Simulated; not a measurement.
# Sn2S4, r2SCAN: a self-consistent calculation at fixed positions

Program: an electronic-structure code (development build), plane waves with its own PAW datasets. The cell is a known structure type with other elements put in, at an estimated volume, with no exact symmetry. It was generated, and needn't be a real material.

## Input

Lengths are in Å, energies in eV and positions fractional. Keys for the starting density, mixing and convergence are left out.

```yaml
crystal:
  lattice:
    - [5.40181393, 2.99515252, 0.05208192]
    - [-1.87942815, 3.13167912, -0.0128957]
    - [3.69022647, -0.06235895, 5.34478811]
  atoms:
    - { symbol: Sn, position: [0.967468, 0.975323, 0.030242] }
    - { symbol: Sn, position: [0.532978, 0.397138, 0.968255] }
    - { symbol: S, position: [0.197879, 0.106312, 0.268751] }
    - { symbol: S, position: [0.718218, 0.523176, 0.284543] }
    - { symbol: S, position: [0.31697, 0.324448, 0.717513] }
    - { symbol: S, position: [0.820324, 0.818312, 0.722144] }
kpoints:
  mp_grid: { grid: [4, 5, 4], shift: [0.5, 0.0, 0.5] }
magnetization:
  spin_polarized: false
scf:
  occupations: { method: fermi_dirac, width: 0.0527 }
  lower_state_search: "off"
hamiltonian:
  pseudopotentials: { kind: paw }
  xc: r2scan
basis:
  ecutwfc: 500
```

## Result

- Free energy: -15701.5430 eV per cell, -2616.9238 eV per atom (its zero depends on the PAW datasets)
- Energy extrapolated to zero smearing: -15701.5430 eV per cell
- Valence electrons: 52
- k-points at the start of the run: 40
- Spin: not polarised

Electrons near each atom are the smooth valence density's integral over a sphere (radii in Å: Sn 1.40, S 1.32). The spheres may overlap, only waves up to 11 Å⁻¹ are summed, and the values aren't ionic charges.

| Atom | Electrons |
|---|---|
| Sn 1 | 12.46 |
| Sn 2 | 12.30 |
| S 3 | 5.35 |
| S 4 | 5.53 |
| S 5 | 5.31 |
| S 6 | 5.46 |

Long-wave Fourier components of the smooth valence density, as the integral over the cell of the density times exp(-iG·r), in electrons:

| h k l | d, Å | Re | Im |
|---|---|---|---|
| 1 0 1 | 5.377 | 0.20 | -0.59 |
| 0 0 1 | 5.312 | 18.9 | 0.07 |
| 1 0 0 | 5.298 | 0.65 | 4.55 |
| 0 1 -1 | 3.459 | 2.44 | -1.20 |
| 0 1 0 | 3.445 | 0.93 | -5.52 |
| 1 -1 1 | 3.190 | 9.16 | -3.23 |
| 1 1 0 | 3.096 | 11.0 | 5.31 |
| 1 0 2 | 3.094 | -1.08 | -2.97 |
| 2 0 1 | 3.086 | 10.8 | 0.80 |
| 1 0 -1 | 3.049 | 0.03 | 6.58 |
| 1 -1 2 | 2.753 | 8.17 | -3.49 |
| 1 -1 0 | 2.717 | 19.2 | -8.40 |
| 2 0 2 | 2.688 | 22.5 | -1.09 |
| 1 1 1 | 2.678 | 6.29 | 3.60 |

This state isn't known to be the ground state.
